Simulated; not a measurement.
# Zn6P4, r2SCANh: a self-consistent calculation at fixed positions

Program: an electronic-structure code (development build), plane waves with its own PAW datasets. The cell is strained, with displaced atoms. It was generated, and needn't be a real material.

## Input

Lengths are in Å, energies in eV and positions fractional. Keys for the starting density, mixing and convergence are left out.

```yaml
crystal:
  lattice:
    - [5.611298, 0.051272, -0.017533]
    - [0.051272, 5.338535, 0.049388]
    - [-0.017533, 0.049388, 5.640373]
  atoms:
    - { symbol: Zn, position: [0.002494, 0.494887, 0.500648] }
    - { symbol: Zn, position: [0.009344, 0.506433, 0.99693] }
    - { symbol: Zn, position: [0.499411, 0.99854, 0.504896] }
    - { symbol: Zn, position: [0.997383, 0.994589, 0.50867] }
    - { symbol: Zn, position: [0.490869, 0.999817, 0.002129] }
    - { symbol: Zn, position: [0.513468, 0.491932, 0.004494] }
    - { symbol: P, position: [0.258541, 0.24663, 0.254232] }
    - { symbol: P, position: [0.248508, 0.747843, 0.745314] }
    - { symbol: P, position: [0.74797, 0.74687, 0.236863] }
    - { symbol: P, position: [0.753641, 0.242026, 0.750966] }
kpoints:
  mp_grid: { grid: [2, 2, 2], shift: [0, 0, 0] }
magnetization:
  spin_polarized: false
scf:
  occupations: { method: cold, width: 0.0268 }
hamiltonian:
  pseudopotentials: { kind: paw }
  xc: r2scanh
basis:
  ecutwfc: 500
```

## Result

The hybrid ran on the mesh above. Its free energy and density were then corrected to a 3×4×3 mesh, by adding the change that an r2SCAN run showed between the two meshes.

- Free energy: -22987.1184 eV per cell, -2298.7118 eV per atom (its zero depends on the PAW datasets)
- Valence electrons: 92
- k-points at the start of the run: 8
- Spin: not polarised

Electrons near each atom are the smooth valence density's integral over a sphere (radii in Å: Zn 1.40, P 1.39). The spheres may overlap, only waves up to 11 Å⁻¹ are summed, and the values aren't ionic charges.

| Atom | Electrons |
|---|---|
| Zn 1 | 11.50 |
| Zn 2 | 11.47 |
| Zn 3 | 11.49 |
| Zn 4 | 11.54 |
| Zn 5 | 11.56 |
| Zn 6 | 11.54 |
| P 7 | 4.83 |
| P 8 | 4.85 |
| P 9 | 4.81 |
| P 10 | 4.80 |

Long-wave Fourier components of the smooth valence density, as its integral over the cell times exp(-iG·r), in electrons:

| h k l | d, Å | Re | Im |
|---|---|---|---|
| 0 0 1 | 5.640 | 0.14 | 0.71 |
| 1 0 0 | 5.611 | -0.10 | -0.35 |
| 0 1 0 | 5.337 | 0.16 | 0.03 |
| 1 0 -1 | 3.990 | -18.9 | -1.00 |
| 1 0 1 | 3.965 | -18.8 | 1.30 |
| 0 1 1 | 3.912 | -18.8 | 0.86 |
| 1 1 0 | 3.904 | -18.7 | 0.39 |
| 0 1 -1 | 3.842 | -18.6 | -0.80 |
| 1 -1 0 | 3.831 | -18.7 | -1.34 |
| 1 1 1 | 3.223 | -0.29 | 8.22 |
| 1 1 -1 | 3.197 | 0.06 | -8.34 |
| 1 -1 -1 | 3.195 | 0.49 | 6.63 |
| 1 -1 1 | 3.144 | -0.25 | -9.94 |
| 0 0 2 | 2.820 | 42.5 | -2.12 |

This state isn't known to be the ground state.
